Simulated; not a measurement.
# HfH, a composed functional: a self-consistent calculation at fixed positions

Program: an electronic-structure code (development build), plane waves with its own PAW datasets. The cell is a known structure type with other elements put in, at an estimated volume. It was generated, and needn't be a real material.

## Input

Lengths are in Å, energies in eV and positions fractional. Keys for the starting density, mixing and convergence are left out.

```yaml
crystal:
  lattice:
    - [2.90195, 0.0, 0.0]
    - [0.0, 2.90195, 0.0]
    - [0.0, 0.0, 2.90195]
  atoms:
    - { symbol: Hf, position: [0.0, 0.0, 0.0] }
    - { symbol: H, position: [0.5, 0.5, 0.5] }
kpoints:
  mp_grid: { grid: [6, 6, 6], shift: [0.5, 0.5, 0.5] }
magnetization:
  spin_polarized: false
scf:
  occupations: { method: methfessel_paxton, width: 0.0601 }
  lower_state_search: "off"
hamiltonian:
  pseudopotentials: { kind: paw }
  xc: { exchange: r2scan, correlation: pbesol }
basis:
  ecutwfc: 500
```

## Result

- Free energy: -15760.2450 eV per cell, -7880.1225 eV per atom (its zero depends on the PAW datasets)
- Energy extrapolated to zero smearing: -15760.2449 eV per cell
- Valence electrons: 27
- k-points at the start of the run: 10
- Spin: not polarised

Electrons near each atom are the smooth valence density's integral over a sphere (radii in Å: Hf 1.40, H 0.66). The spheres may overlap, only waves up to 11 Å⁻¹ are summed, and the values aren't ionic charges.

| Atom | Electrons |
|---|---|
| Hf 1 | 24.19 |
| H 2 | 0.58 |

Long-wave Fourier components of the smooth valence density, as its integral over the cell times exp(-iG·r), in electrons:

| h k l | d, Å | Re | Im |
|---|---|---|---|
| 0 0 1 | 2.902 | 16.4 | 0.00 |
| 0 1 0 | 2.902 | 16.4 | 0.00 |
| 1 0 0 | 2.902 | 16.4 | 0.00 |
| 0 1 1 | 2.052 | 12.9 | 0.00 |
| 0 1 -1 | 2.052 | 12.9 | 0.00 |
| 1 0 1 | 2.052 | 12.9 | 0.00 |
| 1 0 -1 | 2.052 | 12.9 | 0.00 |
| 1 1 0 | 2.052 | 12.9 | 0.00 |
| 1 -1 0 | 2.052 | 12.9 | 0.00 |
| 1 1 1 | 1.675 | 9.21 | 0.00 |
| 1 1 -1 | 1.675 | 9.21 | 0.00 |
| 1 -1 1 | 1.675 | 9.21 | 0.00 |
| 1 -1 -1 | 1.675 | 9.21 | 0.00 |
| 0 0 2 | 1.451 | 7.62 | 0.00 |

This state isn't known to be the ground state.
